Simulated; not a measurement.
# Ga3Mg3Pt3, PBE: a self-consistent calculation at fixed positions

Program: an electronic-structure code (development build), plane waves with its own PAW datasets. The cell is a known structure type with other elements put in, then strained and with its atoms displaced. It was generated, and needn't be a real material.

## Input

Lengths are in Å, energies in eV and positions fractional. Keys for the starting density, mixing and convergence are left out.

```yaml
crystal:
  lattice:
    - [6.672051, -0.024064, 0.000304]
    - [-3.356866, 5.742174, -0.100001]
    - [0.000167, -0.06324, 3.712042]
  atoms:
    - { symbol: Ga, position: [0.615302, 0.005846, 0.995104] }
    - { symbol: Ga, position: [0.405341, 0.412214, 0.991364] }
    - { symbol: Ga, position: [0.017505, 0.612455, 0.015103] }
    - { symbol: Mg, position: [0.22112, 0.97978, 0.546907] }
    - { symbol: Mg, position: [0.761477, 0.781943, 0.495199] }
    - { symbol: Mg, position: [0.0122, 0.234689, 0.507679] }
    - { symbol: Pt, position: [0.99909, 0.994656, 0.978645] }
    - { symbol: Pt, position: [0.662734, 0.3194, 0.498486] }
    - { symbol: Pt, position: [0.328406, 0.66195, 0.50562] }
kpoints:
  mp_grid: { grid: [3, 3, 5], shift: [0.0, 0.5, 0.0] }
magnetization:
  spin_polarized: false
scf:
  occupations: { method: fermi_dirac }
  lower_state_search: "off"
hamiltonian:
  pseudopotentials: { kind: paw }
  xc: pbe
basis:
  ecutwfc: 420
```

## Result

- Free energy: -54692.0621 eV per cell, -6076.8958 eV per atom (its zero depends on the PAW datasets)
- Energy extrapolated to zero smearing: -54692.0179 eV per cell
- Valence electrons: 123
- k-points at the start of the run: 23
- Spin: not polarised

Electrons near each atom are the smooth valence density's integral over a sphere (radii in Å: Ga 1.40, Mg 1.40, Pt 1.40). The spheres may overlap, only waves up to 11 Å⁻¹ are summed, and the values aren't ionic charges.

| Atom | Electrons |
|---|---|
| Ga 1 | 12.08 |
| Ga 2 | 11.99 |
| Ga 3 | 12.04 |
| Mg 4 | 9.78 |
| Mg 5 | 9.70 |
| Mg 6 | 9.67 |
| Pt 7 | 17.58 |
| Pt 8 | 17.00 |
| Pt 9 | 17.15 |

Long-wave Fourier components of the smooth valence density, as its integral over the cell times exp(-iG·r), in electrons:

| h k l | d, Å | Re | Im |
|---|---|---|---|
| 1 -1 0 | 5.784 | 3.03 | 2.43 |
| 1 0 0 | 5.747 | 4.46 | -0.98 |
| 0 1 0 | 5.728 | 5.17 | 1.65 |
| 0 0 1 | 3.710 | -5.87 | 4.42 |
| 2 -1 0 | 3.336 | 15.4 | -7.03 |
| 1 -2 0 | 3.324 | 16.8 | 4.30 |
| 1 1 0 | 3.304 | 21.2 | 12.3 |
| 0 1 -1 | 3.164 | 6.74 | -2.97 |
| 1 -1 1 | 3.148 | 9.56 | 1.68 |
| 1 0 -1 | 3.142 | 5.30 | -0.16 |
| 1 -1 -1 | 3.099 | 7.95 | -3.10 |
| 1 0 1 | 3.093 | 10.6 | 1.10 |
| 0 1 1 | 3.066 | 7.64 | 4.98 |
| 2 -2 0 | 2.892 | 8.29 | 3.71 |

This state isn't known to be the ground state.
